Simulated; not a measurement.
# Ag5S4PCl2, PBE: a self-consistent calculation at fixed positions

Program: an electronic-structure code (development build), plane waves with its own PAW datasets. The cell is a slab in vacuum. It was generated, and needn't be a real material.

## Input

Lengths are in Å, energies in eV and positions fractional. Keys for the starting density, mixing and convergence are left out.

```yaml
crystal:
  lattice:
    - [6.349439, 0.0, 0.0]
    - [-0.164263, 7.19953, 0.0]
    - [0.0, 0.0, 13.025312]
  atoms:
    - { symbol: Ag, position: [0.056444, 0.446582, 0.022279] }
    - { symbol: Ag, position: [0.529702, 0.775655, 0.148114] }
    - { symbol: Ag, position: [0.943326, 0.187794, 0.297483] }
    - { symbol: Ag, position: [0.553932, 0.182559, 0.146763] }
    - { symbol: Ag, position: [0.982001, 0.770764, 0.292629] }
    - { symbol: S, position: [0.692037, 0.99867, 0.02479] }
    - { symbol: S, position: [0.676217, 0.951891, 0.318124] }
    - { symbol: P, position: [0.066683, 0.028982, 0.051807] }
    - { symbol: S, position: [0.138065, 0.242828, 0.119554] }
    - { symbol: S, position: [0.153236, 0.765641, 0.125866] }
    - { symbol: Cl, position: [0.625881, 0.499035, 0.236936] }
    - { symbol: Cl, position: [0.068344, 0.481703, 0.392136] }
kpoints:
  mp_grid: { grid: [3, 3, 1], shift: [0.5, 0.0, 0.0] }
magnetization:
  spin_polarized: false
scf:
  occupations: { method: gaussian, width: 0.0424 }
  lower_state_search: "off"
hamiltonian:
  pseudopotentials: { kind: paw }
  xc: pbe
basis:
  ecutwfc: 420
```

## Result

- Free energy: -44473.7477 eV per cell, -3706.1456 eV per atom (its zero depends on the PAW datasets)
- Energy extrapolated to zero smearing: -44473.7451 eV per cell
- Valence electrons: 138
- k-points at the start of the run: 5
- Spin: not polarised

Electrons near each atom are the smooth valence density's integral over a sphere (radii in Å: Ag 1.40, S 1.32, P 1.39, Cl 1.28). The spheres may overlap, only waves up to 11 Å⁻¹ are summed, and the values aren't ionic charges.

| Atom | Electrons |
|---|---|
| Ag 1 | 18.23 |
| Ag 2 | 18.12 |
| Ag 3 | 17.99 |
| Ag 4 | 18.09 |
| Ag 5 | 18.06 |
| S 6 | 5.31 |
| S 7 | 5.21 |
| P 8 | 5.09 |
| S 9 | 6.16 |
| S 10 | 5.39 |
| Cl 11 | 6.22 |
| Cl 12 | 6.16 |

Long-wave Fourier components of the smooth valence density, as its integral over the cell times exp(-iG·r), in electrons:

| h k l | d, Å | Re | Im |
|---|---|---|---|
| 0 0 1 | 13.025 | 41.2 | -94.4 |
| 0 1 0 | 7.199 | 5.03 | -3.16 |
| 0 0 2 | 6.513 | -21.8 | -24.5 |
| 1 0 0 | 6.348 | 22.8 | 12.4 |
| 0 1 1 | 6.301 | 1.34 | -16.4 |
| 0 1 -1 | 6.301 | -3.40 | 5.28 |
| 1 0 1 | 5.706 | 4.19 | -14.2 |
| 1 0 -1 | 5.706 | -25.9 | 4.96 |
| 0 1 2 | 4.830 | -16.4 | -14.0 |
| 0 1 -2 | 4.830 | -14.7 | -3.63 |
| 1 -1 0 | 4.816 | -18.2 | 21.4 |
| 1 1 0 | 4.708 | -14.0 | 7.81 |
| 1 0 2 | 4.546 | -0.11 | 20.8 |
| 1 0 -2 | 4.546 | 7.62 | -56.0 |

This state isn't known to be the ground state.
